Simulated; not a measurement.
# Bi2SbTe2S2, PBE: a self-consistent calculation at fixed positions

Program: an electronic-structure code (development build), plane waves with its own PAW datasets. The cell is a known structure type with other elements put in, at an estimated volume. It was generated, and needn't be a real material.

## Input

Lengths are in Å, energies in eV and positions fractional. Keys for the starting density, mixing and convergence are left out.

```yaml
crystal:
  lattice:
    - [2.154262, 3.731286, 0.0]
    - [-2.154262, 3.731286, 0.0]
    - [0.0, -2.487524, 13.592176]
  atoms:
    - { symbol: Bi, position: [0.58139, 0.58139, 0.74417] }
    - { symbol: Bi, position: [0.41861, 0.41861, 0.25583] }
    - { symbol: Sb, position: [0.0, 0.0, 0.0] }
    - { symbol: Te, position: [0.87066, 0.87066, 0.61198] }
    - { symbol: Te, position: [0.12934, 0.12934, 0.38802] }
    - { symbol: S, position: [0.29134, 0.29134, 0.87402] }
    - { symbol: S, position: [0.70866, 0.70866, 0.12598] }
kpoints:
  mp_grid: { grid: [5, 5, 2], shift: [0.0, 0.0, 0.0] }
magnetization:
  spin_polarized: false
scf:
  occupations: { method: fermi_dirac, width: 0.0113 }
  lower_state_search: "off"
hamiltonian:
  pseudopotentials: { kind: paw }
  xc: pbe
basis:
  ecutwfc: 420
```

## Result

- Free energy: -47042.5999 eV per cell, -6720.3714 eV per atom (its zero depends on the PAW datasets)
- Energy extrapolated to zero smearing: -47042.5987 eV per cell
- Valence electrons: 89
- k-points at the start of the run: 18
- Spin: not polarised

Electrons near each atom are the smooth valence density's integral over a sphere (radii in Å: Bi 1.40, Sb 1.40, Te 1.40, S 1.32). The spheres may overlap, only waves up to 11 Å⁻¹ are summed, and the values aren't ionic charges.

| Atom | Electrons |
|---|---|
| Bi 1 | 12.65 |
| Bi 2 | 12.65 |
| Sb 3 | 12.72 |
| Te 4 | 14.03 |
| Te 5 | 14.03 |
| S 6 | 5.13 |
| S 7 | 5.13 |

Long-wave Fourier components of the smooth valence density, as its integral over the cell times exp(-iG·r), in electrons:

| h k l | d, Å | Re | Im |
|---|---|---|---|
| 0 0 1 | 13.592 | -2.11 | 0.00 |
| 0 0 2 | 6.796 | -8.04 | 0.00 |
| 0 0 3 | 4.531 | 20.4 | 0.00 |
| 0 1 0 | 3.716 | 6.99 | 0.00 |
| 1 0 0 | 3.716 | 6.99 | 0.00 |
| 1 1 -1 | 3.716 | 6.99 | 0.00 |
| 0 1 -1 | 3.670 | 12.8 | 0.00 |
| 1 0 -1 | 3.670 | 12.8 | 0.00 |
| 1 1 0 | 3.670 | 12.8 | 0.00 |
| 0 1 1 | 3.504 | -16.2 | 0.00 |
| 1 0 1 | 3.504 | -16.2 | 0.00 |
| 1 1 -2 | 3.504 | -16.2 | 0.00 |
| 0 0 4 | 3.398 | 1.09 | 0.00 |
| 0 1 -2 | 3.393 | 5.73 | 0.00 |

This state isn't known to be the ground state.
